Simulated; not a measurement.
# NAuCa3, r2SCAN: a self-consistent calculation at fixed positions

Program: an electronic-structure code (development build), plane waves with its own PAW datasets. The cell is strained, with displaced atoms. It was generated, and needn't be a real material.

## Input

Lengths are in Å, energies in eV and positions fractional. Keys for the starting density, mixing and convergence are left out.

```yaml
crystal:
  lattice:
    - [4.822385, 0.003852, -0.014112]
    - [0.003852, 4.889554, -0.021187]
    - [-0.014112, -0.021187, 4.871124]
  atoms:
    - { symbol: "N", position: [0.497168, 0.516493, 0.50519] }
    - { symbol: Au, position: [0.983509, 0.004935, 0.007685] }
    - { symbol: Ca, position: [0.999832, 0.503675, 0.478892] }
    - { symbol: Ca, position: [0.479638, 0.979812, 0.500206] }
    - { symbol: Ca, position: [0.488155, 0.496659, 0.01181] }
kpoints:
  mp_grid: { grid: [4, 4, 4], shift: [0.0, 0.5, 0.5] }
magnetization:
  spin_polarized: false
scf:
  occupations: { method: gaussian, width: 0.1607 }
  lower_state_search: "off"
hamiltonian:
  pseudopotentials: { kind: paw }
  xc: r2scan
basis:
  ecutwfc: 500
```

## Result

- Free energy: -19017.4448 eV per cell, -3803.4890 eV per atom (its zero depends on the PAW datasets)
- Energy extrapolated to zero smearing: -19017.4231 eV per cell
- Valence electrons: 54
- k-points at the start of the run: 32
- Spin: not polarised

Electrons near each atom are the smooth valence density's integral over a sphere (radii in Å: N 1.02, Au 1.40, Ca 1.40). The spheres may overlap, only waves up to 11 Å⁻¹ are summed, and the values aren't ionic charges.

| Atom | Electrons |
|---|---|
| N 1 | 4.80 |
| Au 2 | 17.78 |
| Ca 3 | 8.52 |
| Ca 4 | 8.53 |
| Ca 5 | 8.50 |

Long-wave Fourier components of the smooth valence density, as the integral over the cell of the density times exp(-iG·r), in electrons:

| h k l | d, Å | Re | Im |
|---|---|---|---|
| 0 1 0 | 4.889 | 3.45 | 0.98 |
| 0 0 1 | 4.871 | 3.52 | -2.18 |
| 1 0 0 | 4.822 | 3.54 | 0.03 |
| 0 1 -1 | 3.466 | 10.9 | -2.42 |
| 1 0 -1 | 3.437 | 10.8 | 2.88 |
| 1 1 0 | 3.436 | 11.0 | -0.24 |
| 0 1 1 | 3.436 | 10.8 | -1.37 |
| 1 -1 0 | 3.431 | 10.7 | 2.42 |
| 1 0 1 | 3.417 | 10.9 | 0.61 |
| 1 1 -1 | 2.821 | 23.2 | 2.94 |
| 1 -1 1 | 2.807 | 23.4 | 1.35 |
| 1 -1 -1 | 2.802 | 23.3 | 1.59 |
| 1 1 1 | 2.794 | 23.2 | 2.66 |
| 0 2 0 | 2.445 | 26.0 | -0.09 |

This state isn't known to be the ground state.
